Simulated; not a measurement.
# Tm2As4Cu2, r2SCAN: a self-consistent calculation at fixed positions

Program: an electronic-structure code (development build), plane waves with its own PAW datasets. The cell is strained, with displaced atoms. It was generated, and needn't be a real material.

## Input

Lengths are in Å, energies in eV and positions fractional. Keys for the starting density, mixing and convergence are left out.

```yaml
crystal:
  lattice:
    - [3.836486, -0.009424, -0.044113]
    - [-0.009424, 3.860676, 0.036249]
    - [-0.11192, 0.091966, 9.857988]
  atoms:
    - { symbol: Tm, position: [0.256298, 0.2188, 0.242987], spin: 2.0 }
    - { symbol: Tm, position: [0.740479, 0.700839, 0.766267], spin: -2.0 }
    - { symbol: As, position: [0.717788, 0.291633, 0.985949], spin: 0.0 }
    - { symbol: As, position: [0.273548, 0.781104, 0.001105], spin: 0.0 }
    - { symbol: As, position: [0.775666, 0.733563, 0.350223], spin: 0.0 }
    - { symbol: As, position: [0.26088, 0.232278, 0.649349], spin: 0.0 }
    - { symbol: Cu, position: [0.742265, 0.309086, 0.516548], spin: 1.0 }
    - { symbol: Cu, position: [0.30634, 0.7129, 0.491641], spin: -1.0 }
kpoints:
  mp_grid: { grid: [5, 5, 2], shift: [0.0, 0.5, 0.0] }
magnetization:
  spin_polarized: true
scf:
  occupations: { method: fermi_dirac }
hamiltonian:
  pseudopotentials: { kind: paw }
  xc: r2scan
basis:
  ecutwfc: 500
```

## Result

- Free energy: -58572.5852 eV per cell, -7321.5732 eV per atom (its zero depends on the PAW datasets)
- Energy extrapolated to zero smearing: -58572.4981 eV per cell
- Valence electrons: 144
- k-points at the start of the run: 26
- Spin: collinear
- Total spin moment of the cell: about -0.1 μB

Electrons near each atom are the smooth valence density's integral over a sphere (radii in Å: Tm 1.40, As 1.40, Cu 1.40). The spheres may overlap, only waves up to 11 Å⁻¹ are summed, and the values aren't ionic charges. The spin moments are the program's own, from other spheres that don't overlap.

| Atom | Electrons | Spin moment, μB |
|---|---|---|
| Tm 1 | 20.81 | 1.65 |
| Tm 2 | 20.87 | -1.68 |
| As 3 | 14.19 | 0.00 |
| As 4 | 14.14 | 0.00 |
| As 5 | 14.42 | 0.00 |
| As 6 | 14.45 | 0.00 |
| Cu 7 | 19.04 | 0.00 |
| Cu 8 | 19.01 | 0.00 |

Long-wave Fourier components of the smooth valence density, as its integral over the cell times exp(-iG·r), in electrons:

| h k l | d, Å | Re | Im |
|---|---|---|---|
| 0 0 1 | 9.855 | -21.9 | 2.00 |
| 0 0 2 | 4.927 | 12.7 | 2.54 |
| 0 1 0 | 3.860 | -12.2 | 0.37 |
| 1 0 0 | 3.836 | -11.1 | 0.76 |
| 0 1 1 | 3.617 | -3.60 | -6.89 |
| 1 0 -1 | 3.602 | 21.2 | 2.51 |
| 0 1 -1 | 3.572 | 19.8 | 7.76 |
| 1 0 1 | 3.547 | -17.9 | -2.36 |
| 0 0 3 | 3.285 | 4.52 | 5.54 |
| 0 1 2 | 3.067 | -33.9 | -1.31 |
| 1 0 -2 | 3.061 | 13.3 | -0.70 |
| 0 1 -2 | 3.012 | 18.5 | 4.83 |
| 1 0 2 | 2.994 | -29.0 | 2.03 |
| 1 -1 0 | 2.727 | 4.88 | -14.0 |

This state isn't known to be the ground state. An open f shell has many self-consistent states, and a run often ends in a higher one.
